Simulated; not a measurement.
# Cu2Ge2Ce2, r2SCAN: a self-consistent calculation at fixed positions

Program: an electronic-structure code (development build), plane waves with its own PAW datasets. The cell matches entry 1528231 of the Crystallography Open Database, at 1.007 times its volume per atom.

## Input

Lengths are in Å, energies in eV and positions fractional. Keys for the starting density, mixing and convergence are left out.

```yaml
crystal:
  lattice:
    - [4.320646, 0.0, 0.0]
    - [-2.160323, 3.741794, 0.0]
    - [0.0, 0.0, 7.950751]
  atoms:
    - { symbol: Cu, position: [0.3333, 0.6667, 0.25] }
    - { symbol: Cu, position: [0.6666, 0.3333, 0.75] }
    - { symbol: Ge, position: [0.3333, 0.6667, 0.75] }
    - { symbol: Ge, position: [0.6666, 0.3333, 0.25] }
    - { symbol: Ce, position: [0.0, 0.0, 0.0] }
    - { symbol: Ce, position: [0.0, 0.0, 0.5] }
kpoints:
  mp_grid: { grid: [5, 5, 3], shift: [0.0, 0.0, 0.5] }
magnetization:
  spin_polarized: false
scf:
  occupations: { method: gaussian, width: 0.0399 }
  lower_state_search: standard
hamiltonian:
  pseudopotentials: { kind: paw }
  xc: r2scan
basis:
  ecutwfc: 500
```

## Result

- Free energy: -35051.1382 eV per cell, -5841.8564 eV per atom (its zero depends on the PAW datasets)
- Energy extrapolated to zero smearing: -35051.1295 eV per cell
- Valence electrons: 90
- k-points at the start of the run: 18
- Spin: not polarised

Electrons near each atom are the smooth valence density's integral over a sphere (radii in Å: Cu 1.40, Ge 1.40, Ce 1.40). The spheres may overlap, only waves up to 11 Å⁻¹ are summed, and the values aren't ionic charges.

| Atom | Electrons |
|---|---|
| Cu 1 | 18.62 |
| Cu 2 | 18.62 |
| Ge 3 | 13.12 |
| Ge 4 | 13.12 |
| Ce 5 | 9.33 |
| Ce 6 | 9.33 |

Long-wave Fourier components of the smooth valence density, as its integral over the cell times exp(-iG·r), in electrons:

| h k l | d, Å | Re | Im |
|---|---|---|---|
| 0 0 2 | 3.975 | -41.4 | 0.00 |
| 0 1 0 | 3.742 | -14.5 | 0.00 |
| 1 0 0 | 3.742 | -14.5 | -0.01 |
| 1 -1 0 | 3.742 | -14.5 | -0.01 |
| 0 1 1 | 3.386 | 8.55 | 0.00 |
| 0 1 -1 | 3.386 | -8.55 | 0.00 |
| 1 0 1 | 3.386 | -8.55 | 0.00 |
| 1 0 -1 | 3.386 | 8.55 | 0.00 |
| 1 -1 1 | 3.386 | 8.55 | 0.00 |
| 1 -1 -1 | 3.386 | -8.55 | 0.00 |
| 0 1 2 | 2.725 | 30.5 | 0.00 |
| 0 1 -2 | 2.725 | 30.5 | 0.00 |
| 1 0 2 | 2.725 | 30.5 | 0.01 |
| 1 0 -2 | 2.725 | 30.5 | 0.01 |

This state isn't known to be the ground state.
